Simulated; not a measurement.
# CsSb4As3, r2SCAN: a self-consistent calculation at fixed positions

Program: an electronic-structure code (development build), plane waves with its own PAW datasets. The cell is a known structure type with other elements put in, at an estimated volume. It was generated, and needn't be a real material.

## Input

Lengths are in Å, energies in eV and positions fractional. Keys for the starting density, mixing and convergence are left out.

```yaml
crystal:
  lattice:
    - [4.622569, 0.0, 0.0]
    - [0.0, 4.622569, 0.0]
    - [0.0, 0.0, 11.083275]
  atoms:
    - { symbol: Cs, position: [0.0, 0.0, 0.5] }
    - { symbol: Sb, position: [0.0, 0.5, 0.16323] }
    - { symbol: Sb, position: [0.5, 0.0, 0.16323] }
    - { symbol: Sb, position: [0.0, 0.5, 0.83677] }
    - { symbol: Sb, position: [0.5, 0.0, 0.83677] }
    - { symbol: As, position: [0.5, 0.5, 0.3015] }
    - { symbol: As, position: [0.5, 0.5, 0.6985] }
    - { symbol: As, position: [0.0, 0.0, 0.0] }
kpoints:
  mp_grid: { grid: [4, 4, 2], shift: [0.5, 0.5, 0.5] }
magnetization:
  spin_polarized: false
scf:
  occupations: { method: fermi_dirac }
  lower_state_search: "off"
hamiltonian:
  pseudopotentials: { kind: paw }
  xc: r2scan
basis:
  ecutwfc: 500
```

## Result

- Free energy: -46274.2530 eV per cell, -5784.2816 eV per atom (its zero depends on the PAW datasets)
- Energy extrapolated to zero smearing: -46274.1779 eV per cell
- Valence electrons: 114
- k-points at the start of the run: 3
- Spin: not polarised

Electrons near each atom are the smooth valence density's integral over a sphere (radii in Å: Cs 1.40, Sb 1.40, As 1.40). The spheres may overlap, only waves up to 11 Å⁻¹ are summed, and the values aren't ionic charges.

| Atom | Electrons |
|---|---|
| Cs 1 | 6.66 |
| Sb 2 | 13.07 |
| Sb 3 | 13.07 |
| Sb 4 | 13.07 |
| Sb 5 | 13.07 |
| As 6 | 14.00 |
| As 7 | 14.00 |
| As 8 | 13.93 |

Long-wave Fourier components of the smooth valence density, as its integral over the cell times exp(-iG·r), in electrons:

| h k l | d, Å | Re | Im |
|---|---|---|---|
| 0 0 1 | 11.083 | 26.8 | 0.00 |
| 0 0 2 | 5.542 | -24.8 | 0.00 |
| 0 1 0 | 4.623 | -7.09 | 0.00 |
| 1 0 0 | 4.623 | -7.09 | 0.00 |
| 0 1 1 | 4.266 | 14.8 | 0.00 |
| 0 1 -1 | 4.266 | 14.8 | 0.00 |
| 1 0 1 | 4.266 | 14.8 | 0.00 |
| 1 0 -1 | 4.266 | 14.8 | 0.00 |
| 0 0 3 | 3.694 | -15.1 | 0.00 |
| 0 1 2 | 3.550 | 32.7 | 0.00 |
| 0 1 -2 | 3.550 | 32.7 | 0.00 |
| 1 0 2 | 3.550 | 32.7 | 0.00 |
| 1 0 -2 | 3.550 | 32.7 | 0.00 |
| 1 1 0 | 3.269 | -2.65 | 0.00 |

This state isn't known to be the ground state.
